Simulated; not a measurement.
# TiGeCo2, PBE: a self-consistent calculation at fixed positions

Program: an electronic-structure code (development build), plane waves with its own PAW datasets. The cell is a known structure type with other elements put in, then strained and with its atoms displaced. It was generated, and needn't be a real material.

## Input

Lengths are in Å, energies in eV and positions fractional. Keys for the starting density, mixing and convergence are left out.

```yaml
crystal:
  lattice:
    - [0.105504, 2.999167, 2.822206]
    - [2.949249, 0.067007, 2.860703]
    - [2.945689, 3.034104, 0.070567]
  atoms:
    - { symbol: Ti, position: [0.562259, 0.466297, 0.47719] }
    - { symbol: Ge, position: [0.002474, 0.020723, 0.987075] }
    - { symbol: Co, position: [0.248769, 0.28577, 0.272598] }
    - { symbol: Co, position: [0.740076, 0.740735, 0.750486] }
kpoints:
  mp_grid: { grid: [6, 5, 5], shift: [0.0, 0.5, 0.0] }
magnetization:
  spin_polarized: false
scf:
  occupations: { method: fermi_dirac }
  lower_state_search: "off"
hamiltonian:
  pseudopotentials: { kind: paw }
  xc: pbe
basis:
  ecutwfc: 420
```

## Result

- Free energy: -17048.4392 eV per cell, -4262.1098 eV per atom (its zero depends on the PAW datasets)
- Energy extrapolated to zero smearing: -17048.3783 eV per cell
- Valence electrons: 60
- k-points at the start of the run: 76
- Spin: not polarised

Electrons near each atom are the smooth valence density's integral over a sphere (radii in Å: Ti 1.40, Ge 1.40, Co 1.39). The spheres may overlap, only waves up to 11 Å⁻¹ are summed, and the values aren't ionic charges.

| Atom | Electrons |
|---|---|
| Ti 1 | 11.39 |
| Ge 2 | 13.47 |
| Co 3 | 17.18 |
| Co 4 | 17.14 |

Long-wave Fourier components of the smooth valence density, as the integral over the cell of the density times exp(-iG·r), in electrons:

| h k l | d, Å | Re | Im |
|---|---|---|---|
| 1 1 1 | 3.433 | 8.64 | -1.16 |
| 0 1 0 | 3.332 | -1.36 | -2.70 |
| 0 0 1 | 3.320 | 0.51 | -0.18 |
| 1 0 0 | 3.270 | 2.20 | 2.82 |
| 1 0 1 | 2.982 | -8.41 | -0.23 |
| 0 1 1 | 2.892 | -7.86 | 5.84 |
| 1 1 0 | 2.804 | -8.04 | -1.46 |
| 1 1 2 | 2.112 | 31.4 | -3.00 |
| 2 1 1 | 2.053 | 30.7 | -4.24 |
| 1 2 1 | 2.053 | 30.0 | -4.26 |
| 1 -1 0 | 2.041 | 30.6 | 0.35 |
| 0 1 -1 | 2.033 | 31.4 | -1.41 |
| 1 0 -1 | 1.976 | 30.0 | -1.04 |
| 2 1 2 | 1.812 | -2.91 | 2.09 |

This state isn't known to be the ground state. Spin polarisation was switched off, and a magnetic state may lie much lower.
